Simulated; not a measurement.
# Cl8I4O4, r2SCAN: a self-consistent calculation at fixed positions

Program: an electronic-structure code (development build), plane waves with its own PAW datasets. The cell is a known structure type with other elements put in, at an estimated volume. It was generated, and needn't be a real material.

## Input

Lengths are in Å, energies in eV and positions fractional. Keys for the starting density, mixing and convergence are left out.

```yaml
crystal:
  lattice:
    - [0.0, 6.979791, 0.0]
    - [8.799976, -3.489896, 0.0]
    - [1.348337, 0.0, -6.562764]
  atoms:
    - { symbol: Cl, position: [0.76004, 0.85326, 0.77805] }
    - { symbol: Cl, position: [0.90678, 0.14674, 0.72195] }
    - { symbol: Cl, position: [0.23996, 0.14674, 0.22195] }
    - { symbol: Cl, position: [0.09322, 0.85326, 0.27805] }
    - { symbol: Cl, position: [0.34078, 0.4898, 0.78933] }
    - { symbol: Cl, position: [0.85098, 0.5102, 0.71067] }
    - { symbol: Cl, position: [0.65922, 0.5102, 0.21067] }
    - { symbol: Cl, position: [0.14902, 0.4898, 0.28933] }
    - { symbol: I, position: [0.4464, 0.22788, 0.67677] }
    - { symbol: I, position: [0.21852, 0.77212, 0.82323] }
    - { symbol: I, position: [0.5536, 0.77212, 0.32323] }
    - { symbol: I, position: [0.78148, 0.22788, 0.17677] }
    - { symbol: O, position: [0.6605, 0.6056, 0.8411] }
    - { symbol: O, position: [0.0549, 0.3944, 0.6589] }
    - { symbol: O, position: [0.3395, 0.3944, 0.1589] }
    - { symbol: O, position: [0.9451, 0.6056, 0.3411] }
kpoints:
  mp_grid: { grid: [3, 2, 3], shift: [0.0, 0.5, 0.5] }
magnetization:
  spin_polarized: false
scf:
  occupations: { method: fermi_dirac, width: 0.015 }
  lower_state_search: "off"
hamiltonian:
  pseudopotentials: { kind: paw }
  xc: r2scan
basis:
  ecutwfc: 500
```

## Result

- Free energy: -41032.2434 eV per cell, -2564.5152 eV per atom (its zero depends on the PAW datasets)
- Energy extrapolated to zero smearing: -41032.2385 eV per cell
- Valence electrons: 148
- k-points at the start of the run: 9
- Spin: not polarised

Electrons near each atom are the smooth valence density's integral over a sphere (radii in Å: Cl 1.28, I 1.40, O 0.95). The spheres may overlap, only waves up to 11 Å⁻¹ are summed, and the values aren't ionic charges.

| Atom | Electrons |
|---|---|
| Cl 1 | 5.98 |
| Cl 2 | 5.98 |
| Cl 3 | 5.98 |
| Cl 4 | 5.98 |
| Cl 5 | 5.93 |
| Cl 6 | 5.94 |
| Cl 7 | 5.93 |
| Cl 8 | 5.94 |
| I 9 | 14.83 |
| I 10 | 14.83 |
| I 11 | 14.83 |
| I 12 | 14.83 |
| O 13 | 5.32 |
| O 14 | 5.32 |
| O 15 | 5.32 |
| O 16 | 5.32 |

Long-wave Fourier components of the smooth valence density, as its integral over the cell times exp(-iG·r), in electrons:

| h k l | d, Å | Re | Im |
|---|---|---|---|
| 0 1 0 | 8.620 | -19.3 | 0.00 |
| 1 0 0 | 6.470 | -6.23 | 0.00 |
| 1 -1 0 | 6.470 | -6.23 | 0.00 |
| 1 -1 -1 | 4.792 | -12.3 | 0.00 |
| 1 0 1 | 4.792 | 12.2 | 0.00 |
| 1 0 -1 | 4.443 | -10.1 | 0.00 |
| 1 -1 1 | 4.443 | 10.2 | 0.00 |
| 1 -2 0 | 4.436 | 3.59 | 0.00 |
| 1 1 0 | 4.436 | 3.57 | 0.00 |
| 0 2 0 | 4.310 | -30.5 | 0.00 |
| 1 -2 -1 | 3.973 | -6.21 | 0.00 |
| 1 1 1 | 3.973 | 6.20 | 0.00 |
| 2 -1 0 | 3.490 | -29.2 | 0.00 |
| 1 -2 1 | 3.436 | -30.5 | 0.00 |

This state isn't known to be the ground state.
